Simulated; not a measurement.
# Sm2Cd2, a composed functional: a self-consistent calculation at fixed positions

Program: an electronic-structure code (development build), plane waves with its own PAW datasets. The cell is strained, with displaced atoms. It was generated, and needn't be a real material.

## Input

Lengths are in Å, energies in eV and positions fractional. Keys for the starting density, mixing and convergence are left out.

```yaml
crystal:
  lattice:
    - [7.701854, 0.108886, -0.164738]
    - [0.054443, 3.934791, -0.033329]
    - [-0.082369, -0.033329, 3.817772]
  atoms:
    - { symbol: Sm, position: [0.250273, 0.505015, 0.525806] }
    - { symbol: Sm, position: [0.794971, 0.522569, 0.533845] }
    - { symbol: Cd, position: [0.958225, 0.995912, 0.05639] }
    - { symbol: Cd, position: [0.478693, 0.912177, 0.987933] }
kpoints:
  mp_grid: { grid: [3, 5, 5], shift: [0.5, 0.0, 0.0] }
magnetization:
  spin_polarized: false
scf:
  occupations: { method: gaussian, width: 0.0695 }
  lower_state_search: "off"
hamiltonian:
  pseudopotentials: { kind: paw }
  xc: { exchange: slater, correlation: pbe }
basis:
  ecutwfc: 420
```

## Result

- Free energy: -32072.0092 eV per cell, -8018.0023 eV per atom (its zero depends on the PAW datasets)
- Energy extrapolated to zero smearing: -32071.8665 eV per cell
- Valence electrons: 72
- k-points at the start of the run: 38
- Spin: not polarised

Electrons near each atom are the smooth valence density's integral over a sphere (radii in Å: Sm 1.40, Cd 1.40). The spheres may overlap, only waves up to 11 Å⁻¹ are summed, and the values aren't ionic charges.

| Atom | Electrons |
|---|---|
| Sm 1 | 13.62 |
| Sm 2 | 13.68 |
| Cd 3 | 18.86 |
| Cd 4 | 18.73 |

Long-wave Fourier components of the smooth valence density, as its integral over the cell times exp(-iG·r), in electrons:

| h k l | d, Å | Re | Im |
|---|---|---|---|
| 1 0 0 | 7.694 | 3.50 | 1.80 |
| 0 1 0 | 3.933 | 7.61 | 10.5 |
| 2 0 0 | 3.847 | 8.88 | 17.6 |
| 0 0 1 | 3.815 | 9.23 | -0.26 |
| 1 1 0 | 3.542 | -1.02 | -4.32 |
| 1 0 -1 | 3.477 | -4.97 | 7.56 |
| 1 -1 0 | 3.464 | -0.85 | 9.49 |
| 1 0 1 | 3.361 | -2.73 | -3.32 |
| 2 1 0 | 2.789 | 33.5 | 10.5 |
| 2 0 -1 | 2.768 | 35.7 | 10.6 |
| 0 1 -1 | 2.761 | 38.7 | 12.0 |
| 0 1 1 | 2.716 | 36.8 | -0.90 |
| 2 -1 0 | 2.713 | 37.7 | -0.51 |
| 2 0 1 | 2.653 | 36.4 | -0.39 |

This state isn't known to be the ground state.
